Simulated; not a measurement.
# H3CaNi, r2SCAN: a self-consistent calculation at fixed positions

Program: an electronic-structure code (development build), plane waves with its own PAW datasets. The cell matches entry 1528847 of the Crystallography Open Database, at 0.985 times its volume per atom.

## Input

Lengths are in Å, energies in eV and positions fractional. Keys for the starting density, mixing and convergence are left out.

```yaml
crystal:
  lattice:
    - [3.533178, 0.0, 0.0]
    - [0.0, 3.533178, 0.0]
    - [0.0, 0.0, 3.533178]
  atoms:
    - { symbol: H, position: [0.5, 0.0, 0.0] }
    - { symbol: H, position: [0.0, 0.5, 0.0] }
    - { symbol: H, position: [0.0, 0.0, 0.5] }
    - { symbol: Ca, position: [0.5, 0.5, 0.5] }
    - { symbol: Ni, position: [0.0, 0.0, 0.0] }
kpoints:
  mp_grid: { grid: [5, 5, 5], shift: [0.5, 0.5, 0.5] }
magnetization:
  spin_polarized: false
scf:
  occupations: { method: gaussian, width: 0.2353 }
  lower_state_search: "off"
hamiltonian:
  pseudopotentials: { kind: paw }
  xc: r2scan
basis:
  ecutwfc: 500
```

## Result

- Free energy: -7717.4293 eV per cell, -1543.4859 eV per atom (its zero depends on the PAW datasets)
- Energy extrapolated to zero smearing: -7717.4113 eV per cell
- Valence electrons: 31
- k-points at the start of the run: 10
- Spin: not polarised

Electrons near each atom are the smooth valence density's integral over a sphere (radii in Å: H 0.66, Ca 1.40, Ni 1.38). The spheres may overlap, only waves up to 11 Å⁻¹ are summed, and the values aren't ionic charges.

| Atom | Electrons |
|---|---|
| H 1 | 0.69 |
| H 2 | 0.69 |
| H 3 | 0.69 |
| Ca 4 | 8.57 |
| Ni 5 | 18.01 |

Long-wave Fourier components of the smooth valence density, as its integral over the cell times exp(-iG·r), in electrons:

| h k l | d, Å | Re | Im |
|---|---|---|---|
| 0 0 1 | 3.533 | 9.08 | 0.00 |
| 0 1 0 | 3.533 | 9.08 | 0.00 |
| 1 0 0 | 3.533 | 9.08 | 0.00 |
| 0 1 1 | 2.498 | 16.5 | 0.00 |
| 0 1 -1 | 2.498 | 16.5 | 0.00 |
| 1 0 1 | 2.498 | 16.5 | 0.00 |
| 1 0 -1 | 2.498 | 16.5 | 0.00 |
| 1 1 0 | 2.498 | 16.5 | 0.00 |
| 1 -1 0 | 2.498 | 16.5 | 0.00 |
| 1 1 1 | 2.040 | 5.55 | 0.00 |
| 1 1 -1 | 2.040 | 5.55 | 0.00 |
| 1 -1 1 | 2.040 | 5.55 | 0.00 |
| 1 -1 -1 | 2.040 | 5.55 | 0.00 |
| 0 0 2 | 1.767 | 13.3 | 0.00 |

This state isn't known to be the ground state.
